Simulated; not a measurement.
# Pd4Sm4Pb2, PBE: a self-consistent calculation at fixed positions

Program: an electronic-structure code (development build), plane waves with its own PAW datasets. The cell is disordered. It was generated, and needn't be a real material.

## Input

Lengths are in Å, energies in eV and positions fractional. Keys for the starting density, mixing and convergence are left out.

```yaml
crystal:
  lattice:
    - [6.44097, 0.115999, -0.582361]
    - [-0.783892, 6.409514, -0.824693]
    - [-0.445223, 1.098078, 5.903631]
  atoms:
    - { symbol: Pd, position: [0.14718, 0.722882, 0.363769] }
    - { symbol: Pd, position: [0.441275, 0.095013, 0.145427] }
    - { symbol: Pd, position: [0.485659, 0.382645, 0.76889] }
    - { symbol: Pd, position: [0.637035, 0.001556, 0.868831] }
    - { symbol: Sm, position: [0.631893, 0.729811, 0.473384] }
    - { symbol: Sm, position: [0.980237, 0.120321, 0.671157] }
    - { symbol: Sm, position: [0.071337, 0.311653, 0.175085] }
    - { symbol: Sm, position: [0.257549, 0.722621, 0.891869] }
    - { symbol: Pb, position: [0.801723, 0.6649, 0.048747] }
    - { symbol: Pb, position: [0.357328, 0.060163, 0.528629] }
kpoints:
  mp_grid: { grid: [3, 3, 3], shift: [0.5, 0.0, 0.0] }
magnetization:
  spin_polarized: false
scf:
  occupations: { method: fermi_dirac }
  lower_state_search: "off"
hamiltonian:
  pseudopotentials: { kind: paw }
  xc: pbe
basis:
  ecutwfc: 420
```

## Result

- Free energy: -84665.2109 eV per cell, -8466.5211 eV per atom (its zero depends on the PAW datasets)
- Energy extrapolated to zero smearing: -84663.6622 eV per cell
- Valence electrons: 164
- k-points at the start of the run: 14
- Spin: not polarised

Electrons near each atom are the smooth valence density's integral over a sphere (radii in Å: Pd 1.40, Sm 1.40, Pb 1.40). The spheres may overlap, only waves up to 11 Å⁻¹ are summed, and the values aren't ionic charges.

| Atom | Electrons |
|---|---|
| Pd 1 | 17.33 |
| Pd 2 | 17.49 |
| Pd 3 | 17.26 |
| Pd 4 | 17.66 |
| Sm 5 | 13.76 |
| Sm 6 | 13.87 |
| Sm 7 | 13.81 |
| Sm 8 | 13.79 |
| Pb 9 | 12.27 |
| Pb 10 | 12.60 |

Long-wave Fourier components of the smooth valence density, as its integral over the cell times exp(-iG·r), in electrons:

| h k l | d, Å | Re | Im |
|---|---|---|---|
| 0 1 0 | 6.474 | 20.7 | 6.71 |
| 1 0 0 | 6.365 | -19.9 | -13.8 |
| 0 0 1 | 5.938 | 8.65 | 7.41 |
| 1 -1 0 | 4.737 | -9.42 | -4.39 |
| 1 0 -1 | 4.719 | 6.46 | 26.9 |
| 0 1 1 | 4.491 | 6.88 | -1.24 |
| 1 1 0 | 4.364 | -17.8 | 6.73 |
| 0 1 -1 | 4.269 | -12.2 | -12.8 |
| 1 0 1 | 4.043 | -18.4 | -8.64 |
| 1 -1 -1 | 4.011 | -0.96 | -13.1 |
| 1 1 -1 | 3.642 | -2.15 | -14.3 |
| 1 -1 1 | 3.456 | -23.0 | 15.8 |
| 1 1 1 | 3.402 | -21.5 | 41.1 |
| 0 2 0 | 3.237 | -15.3 | -24.4 |

This state isn't known to be the ground state.
